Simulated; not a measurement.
# Te4Os2Sc12, a composed functional +U: a self-consistent calculation at fixed positions

Program: an electronic-structure code (development build), plane waves with its own PAW datasets. The cell is disordered. It was generated, and needn't be a real material.

## Input

Lengths are in Å, energies in eV and positions fractional. Keys for the starting density, mixing and convergence are left out.

```yaml
crystal:
  lattice:
    - [9.148066, 0.960262, -0.313045]
    - [1.060643, 6.264306, -2.083131]
    - [1.985914, -0.862671, 7.792008]
  atoms:
    - { symbol: Te, position: [0.151871, 0.425665, 0.561014] }
    - { symbol: Te, position: [0.705759, 0.257049, 0.806901] }
    - { symbol: Te, position: [0.384266, 0.90699, 0.448888] }
    - { symbol: Te, position: [0.852752, 0.60767, 0.755243] }
    - { symbol: Os, position: [0.661786, 0.468861, 0.576223] }
    - { symbol: Os, position: [0.587548, 0.707984, 0.017895] }
    - { symbol: Sc, position: [0.309009, 0.105789, 0.195266] }
    - { symbol: Sc, position: [0.495894, 0.949922, 0.797529] }
    - { symbol: Sc, position: [0.057228, 0.27391, 0.829525] }
    - { symbol: Sc, position: [0.165509, 0.792895, 0.975666] }
    - { symbol: Sc, position: [0.408625, 0.332882, 0.686504] }
    - { symbol: Sc, position: [0.989635, 0.867469, 0.612583] }
    - { symbol: Sc, position: [0.043429, 0.572853, 0.211189] }
    - { symbol: Sc, position: [0.982463, 0.151473, 0.395816] }
    - { symbol: Sc, position: [0.780868, 0.976393, 0.102118] }
    - { symbol: Sc, position: [0.718294, 0.93197, 0.461287] }
    - { symbol: Sc, position: [0.711275, 0.477332, 0.221008] }
    - { symbol: Sc, position: [0.399002, 0.452781, 0.087647] }
kpoints:
  mp_grid: { grid: [2, 3, 3], shift: [0.5, 0.5, 0.5] }
magnetization:
  spin_polarized: false
scf:
  occupations: { method: fermi_dirac }
  lower_state_search: "off"
hamiltonian:
  pseudopotentials: { kind: paw }
  xc: { exchange: { slater: 0.76, rpbe: 0.24 }, correlation: lyp }
  hubbard:
    projectors: all-electron-ortho-atomic
    sites: [{ species: Os, l: d, u_eff: 2.56 }]
basis:
  ecutwfc: 420
```

## Result

- Free energy: -74494.5756 eV per cell, -4138.5875 eV per atom (its zero depends on the PAW datasets)
- Energy extrapolated to zero smearing: -74494.1932 eV per cell
- Valence electrons: 228
- k-points at the start of the run: 9
- Spin: not polarised

Electrons near each atom are the smooth valence density's integral over a sphere (radii in Å: Te 1.40, Os 1.40, Sc 1.40). The spheres may overlap, only waves up to 11 Å⁻¹ are summed, and the values aren't ionic charges.

| Atom | Electrons |
|---|---|
| Te 1 | 14.51 |
| Te 2 | 14.36 |
| Te 3 | 14.15 |
| Te 4 | 14.51 |
| Os 5 | 14.83 |
| Os 6 | 14.91 |
| Sc 7 | 9.71 |
| Sc 8 | 9.59 |
| Sc 9 | 9.59 |
| Sc 10 | 9.48 |
| Sc 11 | 9.72 |
| Sc 12 | 9.76 |
| Sc 13 | 9.56 |
| Sc 14 | 9.60 |
| Sc 15 | 9.51 |
| Sc 16 | 9.68 |
| Sc 17 | 9.55 |
| Sc 18 | 9.61 |

Eigenvalues of the Hubbard occupation matrices (for one spin):

- Os 5 5d: 0.61 0.69 0.77 0.82 0.83
- Os 6 5d: 0.64 0.71 0.72 0.82 0.83

Long-wave Fourier components of the smooth valence density, as its integral over the cell times exp(-iG·r), in electrons:

| h k l | d, Å | Re | Im |
|---|---|---|---|
| 1 0 0 | 8.376 | -6.63 | 19.7 |
| 0 0 1 | 7.120 | -7.58 | 20.7 |
| 1 0 1 | 6.604 | -26.7 | 5.16 |
| 0 1 -1 | 5.949 | -15.7 | 26.6 |
| 1 1 0 | 5.893 | -13.7 | -12.4 |
| 0 1 0 | 5.792 | -13.6 | 0.42 |
| 1 1 -1 | 5.110 | 13.7 | 3.88 |
| 1 0 -1 | 4.712 | 2.41 | 1.94 |
| 1 -1 1 | 4.626 | 13.8 | -4.03 |
| 2 0 1 | 4.278 | 5.94 | 3.07 |
| 2 1 0 | 4.215 | 4.66 | 35.6 |
| 2 0 0 | 4.188 | -4.99 | -12.1 |
| 1 1 1 | 4.126 | 1.15 | 0.19 |
| 1 -1 0 | 4.106 | 1.18 | -5.48 |

This state isn't known to be the ground state.
